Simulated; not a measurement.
# Ni6Se4Pb4, PBE: a self-consistent calculation at fixed positions

Program: an electronic-structure code (development build), plane waves with its own PAW datasets. The cell is a crystal's, with a point defect. It was generated, and needn't be a real material.

## Input

Lengths are in Å, energies in eV and positions fractional. Keys for the starting density, mixing and convergence are left out.

```yaml
crystal:
  lattice:
    - [8.409896, 4.844425, 0.013473]
    - [-2.827035, 4.885538, -0.021228]
    - [0.026579, -3.262462, 4.775208]
  atoms:
    - { symbol: Ni, position: [0.977617, 0.985221, 0.527167] }
    - { symbol: Ni, position: [0.494806, 0.471353, 0.466197] }
    - { symbol: Ni, position: [0.259251, 0.241858, 0.529938] }
    - { symbol: Ni, position: [0.720958, 0.77369, 0.491136] }
    - { symbol: Ni, position: [0.964588, 0.462739, 0.482654] }
    - { symbol: Se, position: [0.500899, 0.054928, 0.501223] }
    - { symbol: Se, position: [0.147506, 0.374454, 0.828765] }
    - { symbol: Se, position: [0.654949, 0.92869, 0.847955] }
    - { symbol: Se, position: [0.367248, 0.082517, 0.150578] }
    - { symbol: Ni, position: [0.831412, 0.603352, 0.127479] }
    - { symbol: Pb, position: [0.237359, 0.766338, 0.511687] }
    - { symbol: Pb, position: [0.752969, 0.241799, 0.482641] }
    - { symbol: Pb, position: [0.017842, 0.016057, 0.01754] }
    - { symbol: Pb, position: [0.503473, 0.449848, 0.927716] }
kpoints:
  mp_grid: { grid: [2, 4, 4], shift: [0.0, 0.5, 0.5] }
magnetization:
  spin_polarized: false
scf:
  occupations: { method: fermi_dirac }
  lower_state_search: "off"
hamiltonian:
  pseudopotentials: { kind: paw }
  xc: pbe
basis:
  ecutwfc: 420
```

## Result

- Free energy: -104534.9011 eV per cell, -7466.7787 eV per atom (its zero depends on the PAW datasets)
- Energy extrapolated to zero smearing: -104534.7586 eV per cell
- Valence electrons: 228
- k-points at the start of the run: 16
- Spin: not polarised

Electrons near each atom are the smooth valence density's integral over a sphere (radii in Å: Ni 1.38, Se 1.40, Pb 1.40). The spheres may overlap, only waves up to 11 Å⁻¹ are summed, and the values aren't ionic charges.

| Atom | Electrons |
|---|---|
| Ni 1 | 17.78 |
| Ni 2 | 17.95 |
| Ni 3 | 18.05 |
| Ni 4 | 17.90 |
| Ni 5 | 17.55 |
| Se 6 | 15.72 |
| Se 7 | 15.29 |
| Se 8 | 15.30 |
| Se 9 | 15.55 |
| Ni 10 | 17.36 |
| Pb 11 | 12.00 |
| Pb 12 | 12.19 |
| Pb 13 | 11.97 |
| Pb 14 | 12.23 |

Long-wave Fourier components of the smooth valence density, as its integral over the cell times exp(-iG·r), in electrons:

| h k l | d, Å | Re | Im |
|---|---|---|---|
| 1 0 0 | 9.198 | -2.47 | 8.77 |
| 1 0 -1 | 4.922 | -6.54 | -2.27 |
| 0 1 -1 | 4.873 | -7.59 | 3.62 |
| 0 1 0 | 4.841 | 4.22 | -15.0 |
| 0 0 1 | 4.767 | -60.1 | 3.36 |
| 1 1 -1 | 4.622 | 12.8 | -6.95 |
| 1 -1 0 | 4.610 | 32.8 | -9.32 |
| 2 0 0 | 4.599 | 9.79 | 5.88 |
| 1 -1 1 | 4.048 | -36.5 | 2.87 |
| 1 1 0 | 4.018 | -38.2 | 2.95 |
| 2 0 -1 | 4.010 | -39.9 | -4.51 |
| 1 0 1 | 3.769 | 8.34 | 0.40 |
| 2 -1 0 | 3.650 | -7.05 | 7.41 |
| 2 1 -1 | 3.647 | 1.28 | 6.23 |

This state isn't known to be the ground state.
